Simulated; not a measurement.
# H6Ca2Ni2Co2TaGa, PBE: a self-consistent calculation at fixed positions

Program: an electronic-structure code (development build), plane waves with its own PAW datasets. The cell is a stack of two films. It was generated, and needn't be a real material.

## Input

Lengths are in Å, energies in eV and positions fractional. Keys for the starting density, mixing and convergence are left out.

```yaml
crystal:
  lattice:
    - [3.918931, 0.009474, -0.013859]
    - [0.009474, 3.948136, -0.03735]
    - [-0.036019, -0.097071, 10.197687]
  atoms:
    - { symbol: H, position: [0.752374, 0.652797, 0.082397] }
    - { symbol: H, position: [0.783223, 0.617764, 0.382859] }
    - { symbol: H, position: [0.233812, 0.599607, 0.231937] }
    - { symbol: H, position: [0.29033, 0.641359, 0.529931] }
    - { symbol: H, position: [0.754353, 0.177197, 0.210218] }
    - { symbol: H, position: [0.769494, 0.209441, 0.528536] }
    - { symbol: Ca, position: [0.246608, 0.133894, 0.083464] }
    - { symbol: Ca, position: [0.242723, 0.095414, 0.386865] }
    - { symbol: Ni, position: [0.773038, 0.633168, 0.236366] }
    - { symbol: Ni, position: [0.762693, 0.607065, 0.512207] }
    - { symbol: Co, position: [0.736717, 0.655336, 0.687702] }
    - { symbol: Co, position: [0.279877, 0.166795, 0.675198] }
    - { symbol: Ta, position: [0.297016, 0.636577, 0.865462] }
    - { symbol: Ga, position: [0.745128, 0.125144, 0.85887] }
kpoints:
  mp_grid: { grid: [5, 5, 2], shift: [0.5, 0.5, 0.5] }
magnetization:
  spin_polarized: false
scf:
  occupations: { method: fermi_dirac }
  lower_state_search: "off"
hamiltonian:
  pseudopotentials: { kind: paw }
  xc: pbe
basis:
  ecutwfc: 420
```

## Result

- Free energy: -39372.4837 eV per cell, -2812.3203 eV per atom (its zero depends on the PAW datasets)
- Energy extrapolated to zero smearing: -39372.3253 eV per cell
- Valence electrons: 122
- k-points at the start of the run: 25
- Spin: not polarised

Electrons near each atom are the smooth valence density's integral over a sphere (radii in Å: H 0.66, Ca 1.40, Ni 1.38, Co 1.39, Ta 1.40, Ga 1.40). The spheres may overlap, only waves up to 11 Å⁻¹ are summed, and the values aren't ionic charges.

| Atom | Electrons |
|---|---|
| H 1 | 0.64 |
| H 2 | 0.92 |
| H 3 | 0.63 |
| H 4 | 0.58 |
| H 5 | 0.63 |
| H 6 | 0.64 |
| Ca 7 | 8.63 |
| Ca 8 | 8.51 |
| Ni 9 | 17.95 |
| Ni 10 | 19.03 |
| Co 11 | 17.65 |
| Co 12 | 16.40 |
| Ta 13 | 11.17 |
| Ga 14 | 12.35 |

Long-wave Fourier components of the smooth valence density, as its integral over the cell times exp(-iG·r), in electrons:

| h k l | d, Å | Re | Im |
|---|---|---|---|
| 0 0 1 | 10.196 | -14.2 | 19.2 |
| 0 0 2 | 5.098 | -17.6 | -7.34 |
| 0 1 0 | 3.948 | -12.6 | 11.1 |
| 1 0 0 | 3.919 | -2.58 | 20.6 |
| 0 1 -1 | 3.705 | 4.69 | -13.7 |
| 1 0 -1 | 3.667 | -5.48 | -3.85 |
| 0 1 1 | 3.658 | 18.6 | -4.21 |
| 1 0 1 | 3.649 | 2.97 | -19.7 |
| 0 0 3 | 3.399 | -5.27 | 7.69 |
| 0 1 -2 | 3.150 | -0.66 | -10.8 |
| 1 0 -2 | 3.118 | 0.10 | -5.98 |
| 1 0 2 | 3.096 | 2.95 | -5.50 |
| 0 1 2 | 3.093 | 3.67 | 2.19 |
| 1 1 0 | 2.788 | -34.9 | -27.4 |

This state isn't known to be the ground state.
